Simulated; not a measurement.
# Yb4Pd2Si6, a composed functional: a self-consistent calculation at fixed positions

Program: an electronic-structure code (development build), plane waves with its own PAW datasets. The cell is a known structure type with other elements put in, at an estimated volume. It was generated, and needn't be a real material.

## Input

Lengths are in Å, energies in eV and positions fractional. Keys for the starting density, mixing and convergence are left out.

```yaml
crystal:
  lattice:
    - [3.980079, 6.893697, 0.0]
    - [-3.980079, 6.893697, 0.0]
    - [0.0, 0.0, 4.170883]
  atoms:
    - { symbol: Yb, position: [0.5, 0.5, 0.0] }
    - { symbol: Yb, position: [0.5, 0.0, 0.0] }
    - { symbol: Yb, position: [0.0, 0.5, 0.0] }
    - { symbol: Pd, position: [0.3333, 0.3334, 0.5] }
    - { symbol: Pd, position: [0.6666, 0.6667, 0.5] }
    - { symbol: Si, position: [0.16376, 0.16376, 0.5] }
    - { symbol: Si, position: [0.83624, 0.32752, 0.5] }
    - { symbol: Si, position: [0.67248, 0.16376, 0.5] }
    - { symbol: Si, position: [0.83624, 0.83624, 0.5] }
    - { symbol: Si, position: [0.16376, 0.67248, 0.5] }
    - { symbol: Si, position: [0.32752, 0.83624, 0.5] }
    - { symbol: Yb, position: [0.0, 0.0, 0.0] }
kpoints:
  mp_grid: { grid: [3, 3, 4], shift: [0.0, 0.0, 0.0] }
magnetization:
  spin_polarized: false
scf:
  occupations: { method: cold, width: 0.0165 }
  lower_state_search: "off"
hamiltonian:
  pseudopotentials: { kind: paw }
  xc: { exchange: { rpw86: 0.69, pbe: 0.31 }, correlation: pbe }
basis:
  ecutwfc: 420
```

## Result

- Free energy: -73250.8697 eV per cell, -6104.2391 eV per atom (its zero depends on the PAW datasets)
- Energy extrapolated to zero smearing: -73250.8695 eV per cell
- Valence electrons: 156
- k-points at the start of the run: 12
- Spin: not polarised

Electrons near each atom are the smooth valence density's integral over a sphere (radii in Å: Yb 1.40, Pd 1.40, Si 1.40). The spheres may overlap, only waves up to 11 Å⁻¹ are summed, and the values aren't ionic charges.

| Atom | Electrons |
|---|---|
| Yb 1 | 22.04 |
| Yb 2 | 22.03 |
| Yb 3 | 22.03 |
| Pd 4 | 17.67 |
| Pd 5 | 17.67 |
| Si 6 | 3.80 |
| Si 7 | 3.80 |
| Si 8 | 3.80 |
| Si 9 | 3.80 |
| Si 10 | 3.80 |
| Si 11 | 3.80 |
| Yb 12 | 22.09 |

Long-wave Fourier components of the smooth valence density, as its integral over the cell times exp(-iG·r), in electrons:

| h k l | d, Å | Re | Im |
|---|---|---|---|
| 0 1 0 | 6.894 | -12.9 | 0.01 |
| 1 0 0 | 6.894 | -12.9 | -0.01 |
| 1 1 0 | 6.894 | -12.9 | 0.00 |
| 0 0 1 | 4.171 | 35.7 | 0.00 |
| 1 -1 0 | 3.980 | 23.9 | 0.02 |
| 1 2 0 | 3.980 | 23.9 | -0.01 |
| 2 1 0 | 3.980 | 23.9 | 0.01 |
| 0 1 1 | 3.569 | 11.3 | 0.00 |
| 0 1 -1 | 3.569 | 11.3 | 0.00 |
| 1 0 1 | 3.569 | 11.3 | 0.00 |
| 1 0 -1 | 3.569 | 11.3 | 0.00 |
| 1 1 1 | 3.569 | 11.3 | 0.00 |
| 1 1 -1 | 3.569 | 11.3 | 0.00 |
| 0 2 0 | 3.447 | 53.2 | 0.01 |

This state isn't known to be the ground state.
